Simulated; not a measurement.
# Ba2BiYF6, r2SCAN: a self-consistent calculation at fixed positions

Program: an electronic-structure code (development build), plane waves with its own PAW datasets. The cell is disordered. It was generated, and needn't be a real material.

## Input

Lengths are in Å, energies in eV and positions fractional. Keys for the starting density, mixing and convergence are left out.

```yaml
crystal:
  lattice:
    - [5.913286, -0.00823, -0.290524]
    - [0.543525, 4.94026, 0.438778]
    - [0.765842, -0.568359, 5.91557]
  atoms:
    - { symbol: Ba, position: [0.190577, 0.070275, 0.389914] }
    - { symbol: Ba, position: [0.570851, 0.522405, 0.598795] }
    - { symbol: Bi, position: [0.056567, 0.49812, 0.80925] }
    - { symbol: "Y", position: [0.711533, 0.189552, 0.087487] }
    - { symbol: F, position: [0.034669, 0.590252, 0.43909] }
    - { symbol: F, position: [0.05472, 0.983867, 0.854538] }
    - { symbol: F, position: [0.179499, 0.522651, 0.152] }
    - { symbol: F, position: [0.950632, 0.75096, 0.160442] }
    - { symbol: F, position: [0.374891, 0.979135, 0.967525] }
    - { symbol: F, position: [0.644336, 0.013676, 0.473656] }
kpoints:
  mp_grid: { grid: [3, 4, 3], shift: [0.0, 0.0, 0.0] }
magnetization:
  spin_polarized: false
scf:
  occupations: { method: tetrahedron }
  lower_state_search: "off"
hamiltonian:
  pseudopotentials: { kind: paw }
  xc: r2scan
basis:
  ecutwfc: 500
```

## Result

- Free energy: -33059.9809 eV per cell, -3305.9981 eV per atom (its zero depends on the PAW datasets)
- Valence electrons: 88
- k-points at the start of the run: 19
- Spin: not polarised

Electrons near each atom are the smooth valence density's integral over a sphere (radii in Å: Ba 1.40, Bi 1.40, Y 1.40, F 0.96). The spheres may overlap, only waves up to 11 Å⁻¹ are summed, and the values aren't ionic charges.

| Atom | Electrons |
|---|---|
| Ba 1 | 7.39 |
| Ba 2 | 7.47 |
| Bi 3 | 12.93 |
| Y 4 | 8.76 |
| F 5 | 6.78 |
| F 6 | 6.72 |
| F 7 | 6.80 |
| F 8 | 6.80 |
| F 9 | 6.69 |
| F 10 | 6.73 |

Long-wave Fourier components of the smooth valence density, as its integral over the cell times exp(-iG·r), in electrons:

| h k l | d, Å | Re | Im |
|---|---|---|---|
| 0 0 1 | 5.973 | 5.78 | -1.25 |
| 1 0 0 | 5.870 | 18.7 | -6.66 |
| 0 1 0 | 4.963 | -1.77 | 2.65 |
| 1 0 1 | 4.363 | 9.08 | -3.98 |
| 1 0 -1 | 4.031 | 4.20 | -5.84 |
| 1 1 0 | 3.998 | -9.22 | 14.2 |
| 0 1 -1 | 3.820 | 2.41 | 2.60 |
| 0 1 1 | 3.815 | 5.69 | -6.06 |
| 1 -1 0 | 3.611 | -17.5 | -4.87 |
| 1 1 1 | 3.407 | 14.9 | 1.72 |
| 1 1 -1 | 3.244 | -7.80 | 0.02 |
| 1 -1 1 | 3.160 | -7.49 | -0.04 |
| 1 -1 -1 | 3.025 | -3.88 | -5.41 |
| 0 0 2 | 2.986 | 6.79 | 3.88 |

This state isn't known to be the ground state.
